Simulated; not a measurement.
# Tl2HgPdBi4, a composed functional: a self-consistent calculation at fixed positions

Program: an electronic-structure code (development build), plane waves with its own PAW datasets. The cell is a known structure type with other elements put in, at an estimated volume. It was generated, and needn't be a real material.

## Input

Lengths are in Å, energies in eV and positions fractional. Keys for the starting density, mixing and convergence are left out.

```yaml
crystal:
  lattice:
    - [-4.154739, 4.154739, 3.514061]
    - [4.154739, -4.154739, 3.514061]
    - [4.154739, 4.154739, -3.514061]
  atoms:
    - { symbol: Tl, position: [0.5, 0.0, 0.5] }
    - { symbol: Tl, position: [0.0, 0.5, 0.5] }
    - { symbol: Hg, position: [0.5, 0.5, 0.0] }
    - { symbol: Pd, position: [0.0, 0.0, 0.0] }
    - { symbol: Bi, position: [0.40113, 0.40113, 0.35148] }
    - { symbol: Bi, position: [0.59887, 0.95035, 0.0] }
    - { symbol: Bi, position: [0.04965, 0.04965, 0.64852] }
    - { symbol: Bi, position: [0.95035, 0.59887, 0.0] }
kpoints:
  mp_grid: { grid: [4, 4, 3], shift: [0.0, 0.0, 0.0] }
magnetization:
  spin_polarized: false
scf:
  occupations: { method: fermi_dirac }
  lower_state_search: "off"
hamiltonian:
  pseudopotentials: { kind: paw }
  xc: { exchange: rpbe, correlation: pbe }
basis:
  ecutwfc: 420
```

## Result

- Free energy: -93373.7410 eV per cell, -11671.7176 eV per atom (its zero depends on the PAW datasets)
- Energy extrapolated to zero smearing: -93373.6475 eV per cell
- Valence electrons: 124
- k-points at the start of the run: 17
- Spin: not polarised

Electrons near each atom are the smooth valence density's integral over a sphere (radii in Å: Tl 1.40, Hg 1.40, Pd 1.40, Bi 1.40). The spheres may overlap, only waves up to 11 Å⁻¹ are summed, and the values aren't ionic charges.

| Atom | Electrons |
|---|---|
| Tl 1 | 11.21 |
| Tl 2 | 11.21 |
| Hg 3 | 18.70 |
| Pd 4 | 17.48 |
| Bi 5 | 12.81 |
| Bi 6 | 12.81 |
| Bi 7 | 12.81 |
| Bi 8 | 12.81 |

Long-wave Fourier components of the smooth valence density, as its integral over the cell times exp(-iG·r), in electrons:

| h k l | d, Å | Re | Im |
|---|---|---|---|
| 0 0 1 | 5.876 | 21.9 | 0.00 |
| 1 -1 0 | 5.876 | 21.9 | 0.00 |
| 0 1 0 | 5.366 | 1.85 | 0.00 |
| 0 1 -1 | 5.366 | 1.86 | 0.00 |
| 1 0 0 | 5.366 | 1.85 | 0.00 |
| 1 0 -1 | 5.366 | 1.86 | 0.00 |
| 1 -1 1 | 4.155 | 23.0 | 0.00 |
| 1 -1 -1 | 4.155 | 23.0 | 0.00 |
| 1 1 -1 | 3.514 | 8.27 | 0.00 |
| 0 1 1 | 3.285 | -2.39 | 24.4 |
| 0 1 -2 | 3.285 | -2.38 | 24.4 |
| 1 0 1 | 3.285 | -2.39 | 24.4 |
| 1 0 -2 | 3.285 | -2.38 | 24.4 |
| 1 -2 0 | 3.285 | -2.38 | 24.4 |

This state isn't known to be the ground state.
